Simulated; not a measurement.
# Mg6Dy2, PBE: a self-consistent calculation at fixed positions

Program: an electronic-structure code (development build), plane waves with its own PAW datasets. The cell matches entry 1524761 of the Crystallography Open Database, at 1.039 times its volume per atom.

## Input

Lengths are in Å, energies in eV and positions fractional. Keys for the starting density, mixing and convergence are left out.

```yaml
crystal:
  lattice:
    - [3.68019708, 3.68019708, 7.36039415]
    - [-3.68019708, 3.68019708, 0.0]
    - [3.68019708, 3.68019708, 0.0]
  atoms:
    - { symbol: Mg, position: [0.0, 0.5, 0.5] }
    - { symbol: Mg, position: [0.5, 0.0, 0.5] }
    - { symbol: Mg, position: [0.25, 0.0, 0.25] }
    - { symbol: Mg, position: [0.75, 0.5, 0.25] }
    - { symbol: Mg, position: [0.25, 0.5, 0.75] }
    - { symbol: Mg, position: [0.75, 0.0, 0.75] }
    - { symbol: Dy, position: [0.0, 0.0, 0.0], spin: 5.0 }
    - { symbol: Dy, position: [0.5, 0.5, 0.0], spin: -5.0 }
kpoints:
  mp_grid: { grid: [3, 4, 4], shift: [0.0, 0.5, 0.0] }
magnetization:
  spin_polarized: true
scf:
  occupations: { method: fermi_dirac }
hamiltonian:
  pseudopotentials: { kind: paw }
  xc: pbe
basis:
  ecutwfc: 420
```

## Result

- Free energy: -32754.3948 eV per cell, -4094.2993 eV per atom (its zero depends on the PAW datasets)
- Energy extrapolated to zero smearing: -32754.2054 eV per cell
- Valence electrons: 100
- k-points at the start of the run: 14
- Spin: collinear
- Total spin moment of the cell: about 0.0 μB

Electrons near each atom are the smooth valence density's integral over a sphere (radii in Å: Mg 1.40, Dy 1.40). The spheres may overlap, only waves up to 11 Å⁻¹ are summed, and the values aren't ionic charges. The spin moments are the program's own, from other spheres that don't overlap.

| Atom | Electrons | Spin moment, μB |
|---|---|---|
| Mg 1 | 8.85 | 0.00 |
| Mg 2 | 8.85 | 0.00 |
| Mg 3 | 8.93 | 0.00 |
| Mg 4 | 8.93 | 0.00 |
| Mg 5 | 8.93 | 0.00 |
| Mg 6 | 8.93 | 0.00 |
| Dy 7 | 17.81 | 4.63 |
| Dy 8 | 17.81 | -4.63 |

Long-wave Fourier components of the smooth valence density, as its integral over the cell times exp(-iG·r), in electrons:

| h k l | d, Å | Re | Im |
|---|---|---|---|
| 1 1 0 | 4.250 | 14.3 | 0.00 |
| 1 -1 0 | 4.250 | 14.3 | 0.00 |
| 2 0 1 | 4.250 | 14.4 | 0.00 |
| 0 0 1 | 4.250 | 14.4 | 0.00 |
| 1 1 1 | 3.680 | 13.1 | 0.00 |
| 1 -1 1 | 3.680 | 13.1 | 0.00 |
| 2 0 0 | 3.680 | 13.1 | 0.00 |
| 0 2 0 | 2.602 | 62.2 | 0.00 |
| 2 0 2 | 2.602 | 62.1 | 0.00 |
| 3 1 1 | 2.602 | 62.1 | 0.00 |
| 1 -1 -1 | 2.602 | 62.2 | 0.00 |
| 3 -1 1 | 2.602 | 62.1 | 0.00 |
| 1 1 -1 | 2.602 | 62.2 | 0.00 |
| 0 2 1 | 2.219 | 7.41 | 0.00 |

This state isn't known to be the ground state. An open f shell has many self-consistent states, and a run often ends in a higher one.
